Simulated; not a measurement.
# Ba2CaFO6, PBE: a self-consistent calculation at fixed positions

Program: an electronic-structure code (development build), plane waves with its own PAW datasets. The cell is a known structure type with other elements put in, then strained and with its atoms displaced. It was generated, and needn't be a real material.

## Input

Lengths are in Å, energies in eV and positions fractional. Keys for the starting density, mixing and convergence are left out.

```yaml
crystal:
  lattice:
    - [-0.030128, 4.062831, 4.088411]
    - [4.208245, -0.076359, 4.134643]
    - [4.244252, 4.145069, -0.112366]
  atoms:
    - { symbol: Ba, position: [0.258538, 0.25266, 0.245738] }
    - { symbol: Ba, position: [0.756313, 0.775526, 0.725144] }
    - { symbol: Ca, position: [0.982551, 0.987999, 0.014685] }
    - { symbol: F, position: [0.468785, 0.567753, 0.471808] }
    - { symbol: O, position: [0.775291, 0.260256, 0.280645] }
    - { symbol: O, position: [0.243345, 0.715333, 0.257031] }
    - { symbol: O, position: [0.263046, 0.745068, 0.725908] }
    - { symbol: O, position: [0.741815, 0.221629, 0.732913] }
    - { symbol: O, position: [0.27983, 0.251416, 0.704503] }
    - { symbol: O, position: [0.715249, 0.685697, 0.290143] }
kpoints:
  mp_grid: { grid: [4, 4, 4], shift: [0.0, 0.0, 0.0] }
magnetization:
  spin_polarized: false
scf:
  occupations: { method: gaussian, width: 0.013 }
  lower_state_search: "off"
hamiltonian:
  pseudopotentials: { kind: paw }
  xc: pbe
basis:
  ecutwfc: 420
```

## Result

- Free energy: -17919.2780 eV per cell, -1791.9278 eV per atom (its zero depends on the PAW datasets)
- Energy extrapolated to zero smearing: -17919.2769 eV per cell
- Valence electrons: 73
- k-points at the start of the run: 36
- Spin: not polarised

Electrons near each atom are the smooth valence density's integral over a sphere (radii in Å: Ba 1.40, Ca 1.40, F 0.96, O 0.95). The spheres may overlap, only waves up to 11 Å⁻¹ are summed, and the values aren't ionic charges.

| Atom | Electrons |
|---|---|
| Ba 1 | 7.37 |
| Ba 2 | 7.38 |
| Ca 3 | 8.92 |
| F 4 | 6.48 |
| O 5 | 5.41 |
| O 6 | 5.46 |
| O 7 | 5.42 |
| O 8 | 5.42 |
| O 9 | 5.39 |
| O 10 | 5.47 |

Long-wave Fourier components of the smooth valence density, as its integral over the cell times exp(-iG·r), in electrons:

| h k l | d, Å | Re | Im |
|---|---|---|---|
| 0 0 1 | 4.919 | -4.83 | -1.79 |
| 0 1 0 | 4.864 | 0.06 | 2.42 |
| 1 0 0 | 4.790 | -0.33 | -0.52 |
| 1 1 1 | 4.745 | -3.37 | 0.81 |
| 0 1 1 | 4.241 | 11.8 | 3.38 |
| 1 1 0 | 4.165 | 13.0 | 0.56 |
| 1 0 1 | 4.140 | 11.6 | -0.15 |
| 1 0 -1 | 2.995 | 9.67 | 1.36 |
| 0 1 -1 | 2.994 | 8.85 | -5.97 |
| 1 1 2 | 2.964 | 9.42 | 1.83 |
| 1 -1 0 | 2.961 | 7.57 | 4.11 |
| 1 2 1 | 2.949 | 8.66 | -0.18 |
| 2 1 1 | 2.882 | 8.48 | -5.72 |
| 0 1 2 | 2.568 | 0.02 | -1.14 |

This state isn't known to be the ground state.
